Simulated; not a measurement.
# Tb2In2Ag4, PBE: a self-consistent calculation at fixed positions

Program: an electronic-structure code (development build), plane waves with its own PAW datasets. The cell matches entry 1509653 of the Crystallography Open Database, at 1.042 times its volume per atom.

## Input

Lengths are in Å, energies in eV and positions fractional. Keys for the starting density, mixing and convergence are left out.

```yaml
crystal:
  lattice:
    - [3.4958414, 3.4958414, 6.9916828]
    - [6.9916828, 3.4958414, 3.4958414]
    - [3.4958414, 6.9916828, 3.4958414]
  atoms:
    - { symbol: Tb, position: [0.25, 0.25, 0.25] }
    - { symbol: Tb, position: [0.75, 0.75, 0.75] }
    - { symbol: In, position: [0.0, 0.0, 0.0] }
    - { symbol: In, position: [0.5, 0.5, 0.5] }
    - { symbol: Ag, position: [0.125, 0.125, 0.125] }
    - { symbol: Ag, position: [0.625, 0.625, 0.625] }
    - { symbol: Ag, position: [0.375, 0.375, 0.375] }
    - { symbol: Ag, position: [0.875, 0.875, 0.875] }
kpoints:
  mp_grid: { grid: [4, 4, 4], shift: [0.0, 0.0, 0.0] }
magnetization:
  spin_polarized: true
scf:
  occupations: { method: fermi_dirac }
hamiltonian:
  pseudopotentials: { kind: paw }
  xc: pbe
basis:
  ecutwfc: 420
```

## Result

- Free energy: -61448.1952 eV per cell, -7681.0244 eV per atom (its zero depends on the PAW datasets)
- Energy extrapolated to zero smearing: -61447.9785 eV per cell
- Valence electrons: 140
- k-points at the start of the run: 36 (the crystal's symmetry wasn't imposed)
- Spin: collinear
- Total spin moment of the cell: about 0.0 μB

Electrons near each atom are the smooth valence density's integral over a sphere (radii in Å: Tb 1.40, In 1.40, Ag 1.40). The spheres may overlap, only waves up to 11 Å⁻¹ are summed, and the values aren't ionic charges. The spin moments are the program's own, from other spheres that don't overlap.

| Atom | Electrons | Spin moment, μB |
|---|---|---|
| Tb 1 | 16.77 | 5.84 |
| Tb 2 | 16.77 | -5.84 |
| In 3 | 11.47 | 0.00 |
| In 4 | 11.47 | 0.00 |
| Ag 5 | 18.11 | 0.00 |
| Ag 6 | 18.11 | 0.00 |
| Ag 7 | 18.11 | 0.00 |
| Ag 8 | 18.11 | 0.00 |

Long-wave Fourier components of the smooth valence density, as its integral over the cell times exp(-iG·r), in electrons:

| h k l | d, Å | Re | Im |
|---|---|---|---|
| 1 0 1 | 4.037 | -9.07 | 0.00 |
| 1 1 0 | 4.037 | -9.07 | 0.00 |
| 0 1 1 | 4.037 | -9.07 | 0.00 |
| 2 2 2 | 4.037 | -9.08 | 0.00 |
| 2 1 1 | 3.496 | -13.1 | 0.00 |
| 1 2 1 | 3.496 | -13.1 | 0.00 |
| 1 1 2 | 3.496 | -13.1 | 0.00 |
| 0 1 -1 | 2.472 | 74.5 | 0.00 |
| 1 -1 0 | 2.472 | 74.5 | 0.00 |
| 3 2 3 | 2.472 | 74.5 | 0.00 |
| 3 3 2 | 2.472 | 74.5 | 0.00 |
| 1 0 -1 | 2.472 | 74.5 | 0.00 |
| 2 3 3 | 2.472 | 74.5 | 0.00 |
| 3 1 2 | 2.108 | -6.22 | 0.00 |

This state isn't known to be the ground state. An open f shell has many self-consistent states, and a run often ends in a higher one.
